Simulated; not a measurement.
# Ca2In4P4, PBE: a self-consistent calculation at fixed positions

Program: an electronic-structure code (development build), plane waves with its own PAW datasets. The cell is strained, with displaced atoms. It was generated, and needn't be a real material.

## Input

Lengths are in Å, energies in eV and positions fractional. Keys for the starting density, mixing and convergence are left out.

```yaml
crystal:
  lattice:
    - [1.969447, 3.442914, 0.002798]
    - [-1.946861, 3.429874, -0.04321]
    - [0.199131, -0.100985, 16.836823]
  atoms:
    - { symbol: Ca, position: [0.974458, 0.0068, 0.503198] }
    - { symbol: Ca, position: [0.991575, 0.016902, 0.993477] }
    - { symbol: In, position: [0.678062, 0.652379, 0.327827] }
    - { symbol: In, position: [0.343212, 0.304727, 0.827716] }
    - { symbol: In, position: [0.668635, 0.650703, 0.171221] }
    - { symbol: In, position: [0.340837, 0.328176, 0.66871] }
    - { symbol: P, position: [0.330575, 0.320889, 0.391615] }
    - { symbol: P, position: [0.679672, 0.663132, 0.897644] }
    - { symbol: P, position: [0.320251, 0.338078, 0.102462] }
    - { symbol: P, position: [0.662014, 0.679461, 0.603905] }
kpoints:
  mp_grid: { grid: [5, 5, 1], shift: [0.5, 0.5, 0.0] }
magnetization:
  spin_polarized: false
scf:
  occupations: { method: fermi_dirac }
  lower_state_search: "off"
hamiltonian:
  pseudopotentials: { kind: paw }
  xc: pbe
basis:
  ecutwfc: 420
```

## Result

- Free energy: -29053.0753 eV per cell, -2905.3075 eV per atom (its zero depends on the PAW datasets)
- Energy extrapolated to zero smearing: -29053.0728 eV per cell
- Valence electrons: 92
- k-points at the start of the run: 13
- Spin: not polarised

Electrons near each atom are the smooth valence density's integral over a sphere (radii in Å: Ca 1.40, In 1.40, P 1.39). The spheres may overlap, only waves up to 11 Å⁻¹ are summed, and the values aren't ionic charges.

| Atom | Electrons |
|---|---|
| Ca 1 | 8.53 |
| Ca 2 | 8.56 |
| In 3 | 11.67 |
| In 4 | 11.61 |
| In 5 | 11.63 |
| In 6 | 11.66 |
| P 7 | 4.69 |
| P 8 | 4.70 |
| P 9 | 4.65 |
| P 10 | 4.73 |

Long-wave Fourier components of the smooth valence density, as the integral over the cell of the density times exp(-iG·r), in electrons:

| h k l | d, Å | Re | Im |
|---|---|---|---|
| 0 0 1 | 16.832 | -0.04 | 0.37 |
| 0 0 2 | 8.416 | -3.52 | 0.06 |
| 0 0 3 | 5.611 | 0.48 | 2.06 |
| 0 0 4 | 4.208 | -11.6 | -0.15 |
| 1 1 0 | 3.436 | -9.81 | -0.55 |
| 1 0 0 | 3.412 | -9.15 | 2.08 |
| 0 1 0 | 3.392 | -8.71 | -2.51 |
| 1 1 -1 | 3.375 | 20.5 | -0.71 |
| 0 0 5 | 3.366 | 0.36 | 1.83 |
| 1 1 1 | 3.359 | -20.6 | -2.38 |
| 1 0 1 | 3.354 | 20.2 | -1.38 |
| 0 1 -1 | 3.342 | -20.1 | -3.47 |
| 1 0 -1 | 3.334 | -19.9 | 0.29 |
| 0 1 1 | 3.308 | 20.3 | 2.48 |

This state isn't known to be the ground state.
